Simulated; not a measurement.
# Bi2S4Hg, a composed functional: a self-consistent calculation at fixed positions

Program: an electronic-structure code (development build), plane waves with its own PAW datasets. The cell is a crystal's, with a point defect. It was generated, and needn't be a real material.

## Input

Lengths are in Å, energies in eV and positions fractional. Keys for the starting density, mixing and convergence are left out.

```yaml
crystal:
  lattice:
    - [0.039271, 4.152938, 4.22753]
    - [4.085398, -0.036501, 4.303303]
    - [4.106356, 4.249669, -0.05746]
  atoms:
    - { symbol: Bi, position: [0.008688, 0.983556, 0.00173] }
    - { symbol: Bi, position: [0.251244, 0.23969, 0.2437] }
    - { symbol: S, position: [0.624707, 0.626311, 0.613929] }
    - { symbol: S, position: [0.135004, 0.629481, 0.612617] }
    - { symbol: S, position: [0.616039, 0.638558, 0.118135] }
    - { symbol: S, position: [0.614257, 0.120646, 0.627347] }
    - { symbol: Hg, position: [0.966589, 0.653237, 0.414536] }
kpoints:
  mp_grid: { grid: [4, 4, 4], shift: [0.5, 0.5, 0.5] }
magnetization:
  spin_polarized: false
scf:
  occupations: { method: cold, width: 0.0886 }
  lower_state_search: "off"
hamiltonian:
  pseudopotentials: { kind: paw }
  xc:
    exchange: { pbe: { weight: 1.0, kappa: 1.001, mu: 0.1072 } }
    correlation: lyp
basis:
  ecutwfc: 420
```

## Result

- Free energy: -41474.6599 eV per cell, -5924.9514 eV per atom (its zero depends on the PAW datasets)
- Energy extrapolated to zero smearing: -41474.6598 eV per cell
- Valence electrons: 74
- k-points at the start of the run: 32
- Spin: not polarised

Electrons near each atom are the smooth valence density's integral over a sphere (radii in Å: Bi 1.40, S 1.32, Hg 1.40). The spheres may overlap, only waves up to 11 Å⁻¹ are summed, and the values aren't ionic charges.

| Atom | Electrons |
|---|---|
| Bi 1 | 12.96 |
| Bi 2 | 12.78 |
| S 3 | 6.50 |
| S 4 | 6.55 |
| S 5 | 5.01 |
| S 6 | 5.00 |
| Hg 7 | 20.66 |

Long-wave Fourier components of the smooth valence density, as its integral over the cell times exp(-iG·r), in electrons:

| h k l | d, Å | Re | Im |
|---|---|---|---|
| 0 0 1 | 4.908 | -8.66 | -13.9 |
| 0 1 0 | 4.874 | -3.02 | 9.87 |
| 1 1 1 | 4.824 | 19.9 | 1.92 |
| 1 0 0 | 4.762 | 20.2 | -2.89 |
| 1 1 0 | 4.293 | -11.4 | 10.4 |
| 1 0 1 | 4.218 | -11.2 | -11.4 |
| 0 1 1 | 4.076 | 14.3 | -6.29 |
| 0 1 -1 | 3.057 | 16.7 | -11.7 |
| 1 2 1 | 2.963 | 10.5 | 13.0 |
| 2 1 1 | 2.962 | 27.4 | 1.06 |
| 1 1 2 | 2.953 | 3.71 | -2.79 |
| 1 0 -1 | 2.949 | 3.78 | 3.60 |
| 1 -1 0 | 2.910 | 10.2 | -12.5 |
| 1 1 -1 | 2.594 | 12.2 | -19.3 |

This state isn't known to be the ground state.
